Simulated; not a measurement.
# Ir3PtB2, r2SCAN: a self-consistent calculation at fixed positions

Program: an electronic-structure code (development build), plane waves with its own PAW datasets. The cell is a known structure type with other elements put in, then strained and with its atoms displaced. It was generated, and needn't be a real material.

## Input

Lengths are in Å, energies in eV and positions fractional. Keys for the starting density, mixing and convergence are left out.

```yaml
crystal:
  lattice:
    - [2.610158, 4.490741, 0.019432]
    - [-2.565872, 4.465173, -0.001082]
    - [0.011552, 0.005966, 2.91939]
  atoms:
    - { symbol: Ir, position: [0.495191, 0.494241, 0.474091] }
    - { symbol: Ir, position: [0.51735, 0.997165, 0.495778] }
    - { symbol: Ir, position: [0.97568, 0.500152, 0.525645] }
    - { symbol: Pt, position: [0.005775, 0.996868, 0.990302] }
    - { symbol: B, position: [0.33167, 0.333015, 0.994792] }
    - { symbol: B, position: [0.694585, 0.639995, 0.988839] }
kpoints:
  mp_grid: { grid: [4, 4, 6], shift: [0.5, 0.0, 0.5] }
magnetization:
  spin_polarized: false
scf:
  occupations: { method: fermi_dirac }
  lower_state_search: "off"
hamiltonian:
  pseudopotentials: { kind: paw }
  xc: r2scan
basis:
  ecutwfc: 500
```

## Result

- Free energy: -48693.1203 eV per cell, -8115.5201 eV per atom (its zero depends on the PAW datasets)
- Energy extrapolated to zero smearing: -48693.0353 eV per cell
- Valence electrons: 75
- k-points at the start of the run: 48
- Spin: not polarised

Electrons near each atom are the smooth valence density's integral over a sphere (radii in Å: Ir 1.40, Pt 1.40, B 1.15). The spheres may overlap, only waves up to 11 Å⁻¹ are summed, and the values aren't ionic charges.

| Atom | Electrons |
|---|---|
| Ir 1 | 16.81 |
| Ir 2 | 16.74 |
| Ir 3 | 17.00 |
| Pt 4 | 16.90 |
| B 5 | 3.68 |
| B 6 | 4.03 |

Long-wave Fourier components of the smooth valence density, as its integral over the cell times exp(-iG·r), in electrons:

| h k l | d, Å | Re | Im |
|---|---|---|---|
| 1 0 0 | 4.500 | -0.80 | 2.71 |
| 1 1 0 | 4.478 | -0.91 | -0.17 |
| 0 1 0 | 4.462 | -1.32 | -0.14 |
| 0 0 1 | 2.919 | -15.6 | 0.54 |
| 2 1 0 | 2.597 | 3.15 | -5.84 |
| 1 -1 0 | 2.588 | 2.98 | -1.26 |
| 1 2 0 | 2.575 | 2.87 | 1.21 |
| 1 0 1 | 2.459 | 15.6 | 1.22 |
| 1 1 1 | 2.450 | 15.8 | -2.10 |
| 0 1 -1 | 2.448 | 15.3 | -0.03 |
| 1 1 -1 | 2.441 | 15.1 | 1.67 |
| 1 0 -1 | 2.439 | 15.9 | -5.29 |
| 0 1 1 | 2.438 | 15.1 | 0.47 |
| 2 0 0 | 2.250 | 27.2 | 0.75 |

This state isn't known to be the ground state.
